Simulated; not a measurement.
# LuIn8Fe4, LDA: a self-consistent calculation at fixed positions

Program: an electronic-structure code (development build), plane waves with its own PAW datasets. The cell is a known structure type with other elements put in, at an estimated volume. It was generated, and needn't be a real material.

## Input

Lengths are in Å, energies in eV and positions fractional. Keys for the starting density, mixing and convergence are left out.

```yaml
crystal:
  lattice:
    - [0.0, 0.0, 5.785913]
    - [5.004417, -5.004417, 2.892956]
    - [5.004417, 5.004417, -2.892956]
  atoms:
    - { symbol: Lu, position: [0.0, 0.0, 0.0] }
    - { symbol: In, position: [0.5, 0.7807, 0.7807] }
    - { symbol: In, position: [0.2807, 0.2193, 0.7807] }
    - { symbol: In, position: [0.5, 0.2193, 0.2193] }
    - { symbol: In, position: [0.7193, 0.7807, 0.2193] }
    - { symbol: In, position: [0.0, 0.34049, 0.34049] }
    - { symbol: In, position: [0.34049, 0.65951, 0.34049] }
    - { symbol: In, position: [0.0, 0.65951, 0.65951] }
    - { symbol: In, position: [0.65951, 0.34049, 0.65951] }
    - { symbol: Fe, position: [0.5, 0.0, 0.5] }
    - { symbol: Fe, position: [0.5, 0.5, 0.0] }
    - { symbol: Fe, position: [0.0, 0.0, 0.5] }
    - { symbol: Fe, position: [0.0, 0.5, 0.0] }
kpoints:
  mp_grid: { grid: [4, 3, 3], shift: [0.5, 0.0, 0.0] }
magnetization:
  spin_polarized: false
scf:
  occupations: { method: cold, width: 0.0208 }
  lower_state_search: "off"
hamiltonian:
  pseudopotentials: { kind: paw }
  xc: lda
basis:
  ecutwfc: 420
```

## Result

- Free energy: -75824.2223 eV per cell, -5832.6325 eV per atom (its zero depends on the PAW datasets)
- Energy extrapolated to zero smearing: -75824.2228 eV per cell
- Valence electrons: 193
- k-points at the start of the run: 12
- Spin: not polarised

Electrons near each atom are the smooth valence density's integral over a sphere (radii in Å: Lu 1.40, In 1.40, Fe 1.40). The spheres may overlap, only waves up to 11 Å⁻¹ are summed, and the values aren't ionic charges.

| Atom | Electrons |
|---|---|
| Lu 1 | 22.63 |
| In 2 | 11.48 |
| In 3 | 11.48 |
| In 4 | 11.48 |
| In 5 | 11.48 |
| In 6 | 11.42 |
| In 7 | 11.42 |
| In 8 | 11.42 |
| In 9 | 11.42 |
| Fe 10 | 15.27 |
| Fe 11 | 15.27 |
| Fe 12 | 15.27 |
| Fe 13 | 15.27 |

Long-wave Fourier components of the smooth valence density, as its integral over the cell times exp(-iG·r), in electrons:

| h k l | d, Å | Re | Im |
|---|---|---|---|
| 0 0 1 | 7.077 | 6.83 | 0.00 |
| 0 1 0 | 7.077 | 6.83 | 0.00 |
| 1 0 -1 | 5.009 | 6.01 | 0.00 |
| 1 1 -1 | 5.009 | 6.01 | 0.00 |
| 1 0 0 | 5.009 | 6.02 | 0.00 |
| 1 1 0 | 5.009 | 6.01 | 0.00 |
| 0 1 -1 | 5.004 | -21.5 | 0.00 |
| 0 1 1 | 5.004 | -21.5 | 0.00 |
| 1 1 -2 | 3.540 | 14.7 | 0.00 |
| 1 0 -2 | 3.540 | 14.7 | 0.00 |
| 1 2 -1 | 3.540 | 14.7 | 0.00 |
| 1 0 1 | 3.540 | 14.7 | 0.00 |
| 1 1 1 | 3.540 | 14.7 | 0.00 |
| 1 2 0 | 3.540 | 14.7 | 0.00 |

This state isn't known to be the ground state.
